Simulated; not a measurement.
# Pb4Ru2, a composed functional: a self-consistent calculation at fixed positions

Program: an electronic-structure code (development build), plane waves with its own PAW datasets. The cell is a known structure type with other elements put in, then strained and with its atoms displaced. It was generated, and needn't be a real material.

## Input

Lengths are in Å, energies in eV and positions fractional. Keys for the starting density, mixing and convergence are left out.

```yaml
crystal:
  lattice:
    - [-3.329688, 3.415963, 2.8778]
    - [3.47275, -3.353688, 2.968463]
    - [3.360743, 3.384743, -2.807912]
  atoms:
    - { symbol: Pb, position: [0.682682, 0.169478, 0.82332] }
    - { symbol: Pb, position: [0.182925, 0.355429, 0.506049] }
    - { symbol: Pb, position: [0.345974, 0.826956, 0.178936] }
    - { symbol: Pb, position: [0.805425, 0.629925, 0.477483] }
    - { symbol: Ru, position: [0.264111, 0.262643, 0.004526] }
    - { symbol: Ru, position: [0.743014, 0.747872, 0.99004] }
kpoints:
  mp_grid: { grid: [2, 2, 2], shift: [0, 0, 0] }
magnetization:
  spin_polarized: false
scf:
  occupations: { method: methfessel_paxton, width: 0.0119 }
hamiltonian:
  pseudopotentials: { kind: paw }
  xc:
    exchange: pbe
    correlation: pbe
    exx: [{ coeff: 0.166, omega: 0.917 }, { coeff: 0.113 }]
basis:
  ecutwfc: 420
```

## Result

The hybrid ran on the mesh above. Its free energy and density were then corrected to a 4×4×4 mesh, by adding the change that a PBE run showed between the two meshes.

- Free energy: -59386.9077 eV per cell, -9897.8179 eV per atom (its zero depends on the PAW datasets)
- Valence electrons: 88
- k-points at the start of the run: 8
- Spin: not polarised

Electrons near each atom are the smooth valence density's integral over a sphere (radii in Å: Pb 1.40, Ru 1.40). The spheres may overlap, only waves up to 11 Å⁻¹ are summed, and the values aren't ionic charges.

| Atom | Electrons |
|---|---|
| Pb 1 | 12.05 |
| Pb 2 | 12.06 |
| Pb 3 | 12.06 |
| Pb 4 | 12.07 |
| Ru 5 | 15.06 |
| Ru 6 | 15.05 |

Long-wave Fourier components of the smooth valence density, as its integral over the cell times exp(-iG·r), in electrons:

| h k l | d, Å | Re | Im |
|---|---|---|---|
| 0 0 1 | 4.838 | 14.2 | -0.72 |
| 1 -1 0 | 4.798 | 14.7 | 2.33 |
| 0 1 0 | 4.547 | -4.80 | -0.47 |
| 1 0 0 | 4.476 | -4.01 | 1.21 |
| 0 1 -1 | 4.386 | -0.08 | -0.28 |
| 1 0 -1 | 4.337 | 1.67 | -0.78 |
| 1 -1 -1 | 3.414 | 7.57 | 1.00 |
| 1 -1 1 | 3.400 | 5.37 | 0.99 |
| 1 1 -1 | 2.920 | 9.70 | 0.78 |
| 0 1 1 | 2.771 | 21.7 | 1.03 |
| 1 0 1 | 2.751 | -19.5 | 0.98 |
| 1 -2 0 | 2.735 | -19.8 | 1.39 |
| 1 -2 1 | 2.695 | 21.3 | -0.96 |
| 2 -1 0 | 2.689 | 18.2 | -0.90 |

This state isn't known to be the ground state.
